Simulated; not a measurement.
# Mn4Ni4Si4LiRhCl6, PBE: a self-consistent calculation at fixed positions

Program: an electronic-structure code (development build), plane waves with its own PAW datasets. The cell is a stack of two films. It was generated, and needn't be a real material.

## Input

Lengths are in Å, energies in eV and positions fractional. Keys for the starting density, mixing and convergence are left out.

```yaml
crystal:
  lattice:
    - [5.959071, 0.061141, 0.113531]
    - [-0.072972, -7.284695, 0.121575]
    - [0.161551, -0.144952, 8.790758]
  atoms:
    - { symbol: Mn, position: [0.325129, 0.545317, 0.265197] }
    - { symbol: Mn, position: [0.864023, 0.049904, 0.257522] }
    - { symbol: Mn, position: [0.811278, 0.68107, 0.330668] }
    - { symbol: Mn, position: [0.350594, 0.158294, 0.336867] }
    - { symbol: Ni, position: [0.46747, 0.058154, 0.033737] }
    - { symbol: Ni, position: [0.631091, 0.602841, 0.046555] }
    - { symbol: Ni, position: [0.039426, 0.371665, 0.203075] }
    - { symbol: Ni, position: [0.128122, 0.847856, 0.189317] }
    - { symbol: Si, position: [0.110944, 0.096757, 0.058253] }
    - { symbol: Si, position: [0.054436, 0.624996, 0.045274] }
    - { symbol: Si, position: [0.573828, 0.301935, 0.182158] }
    - { symbol: Si, position: [0.550507, 0.827497, 0.16701] }
    - { symbol: Li, position: [0.905237, 0.155735, 0.588751] }
    - { symbol: Rh, position: [0.408221, 0.676679, 0.588668] }
    - { symbol: Cl, position: [0.678365, 0.485329, 0.663748] }
    - { symbol: Cl, position: [0.266165, 0.616011, 0.844244] }
    - { symbol: Cl, position: [0.211364, 0.387327, 0.535219] }
    - { symbol: Cl, position: [0.093956, 0.828411, 0.529061] }
    - { symbol: Cl, position: [0.038385, 0.128767, 0.872553] }
    - { symbol: Cl, position: [0.544143, 0.959732, 0.657932] }
kpoints:
  mp_grid: { grid: [3, 3, 2], shift: [0.5, 0.0, 0.5] }
magnetization:
  spin_polarized: false
scf:
  occupations: { method: fermi_dirac }
  lower_state_search: "off"
hamiltonian:
  pseudopotentials: { kind: paw }
  xc: pbe
basis:
  ecutwfc: 420
```

## Result

- Free energy: -54576.8206 eV per cell, -2728.8410 eV per atom (its zero depends on the PAW datasets)
- Energy extrapolated to zero smearing: -54576.4141 eV per cell
- Valence electrons: 210
- k-points at the start of the run: 9
- Spin: not polarised

Electrons near each atom are the smooth valence density's integral over a sphere (radii in Å: Mn 1.40, Ni 1.38, Si 1.40, Li 1.40, Rh 1.40, Cl 1.28). The spheres may overlap, only waves up to 11 Å⁻¹ are summed, and the values aren't ionic charges.

| Atom | Electrons |
|---|---|
| Mn 1 | 14.57 |
| Mn 2 | 14.58 |
| Mn 3 | 14.13 |
| Mn 4 | 14.32 |
| Ni 5 | 17.82 |
| Ni 6 | 17.65 |
| Ni 7 | 17.79 |
| Ni 8 | 18.18 |
| Si 9 | 5.02 |
| Si 10 | 3.67 |
| Si 11 | 3.62 |
| Si 12 | 3.98 |
| Li 13 | 2.46 |
| Rh 14 | 16.41 |
| Cl 15 | 6.26 |
| Cl 16 | 6.33 |
| Cl 17 | 6.22 |
| Cl 18 | 6.26 |
| Cl 19 | 6.58 |
| Cl 20 | 6.22 |

Long-wave Fourier components of the smooth valence density, as its integral over the cell times exp(-iG·r), in electrons:

| h k l | d, Å | Re | Im |
|---|---|---|---|
| 0 0 1 | 8.782 | 11.1 | -69.4 |
| 0 1 0 | 7.280 | -5.00 | 20.5 |
| 1 0 0 | 5.955 | -7.95 | -24.0 |
| 0 1 1 | 5.700 | 5.14 | -9.94 |
| 0 1 -1 | 5.514 | 12.9 | -3.00 |
| 1 0 1 | 5.018 | -9.29 | -16.0 |
| 1 0 -1 | 4.844 | 2.86 | 31.1 |
| 1 -1 0 | 4.658 | 10.4 | 8.78 |
| 1 1 0 | 4.562 | 0.14 | -11.1 |
| 0 0 2 | 4.391 | -23.7 | -33.7 |
| 1 1 1 | 4.134 | 4.55 | 0.14 |
| 1 -1 1 | 4.129 | -15.6 | -23.3 |
| 1 -1 -1 | 4.101 | 3.74 | -0.67 |
| 1 1 -1 | 3.968 | -19.4 | -25.2 |

This state isn't known to be the ground state.
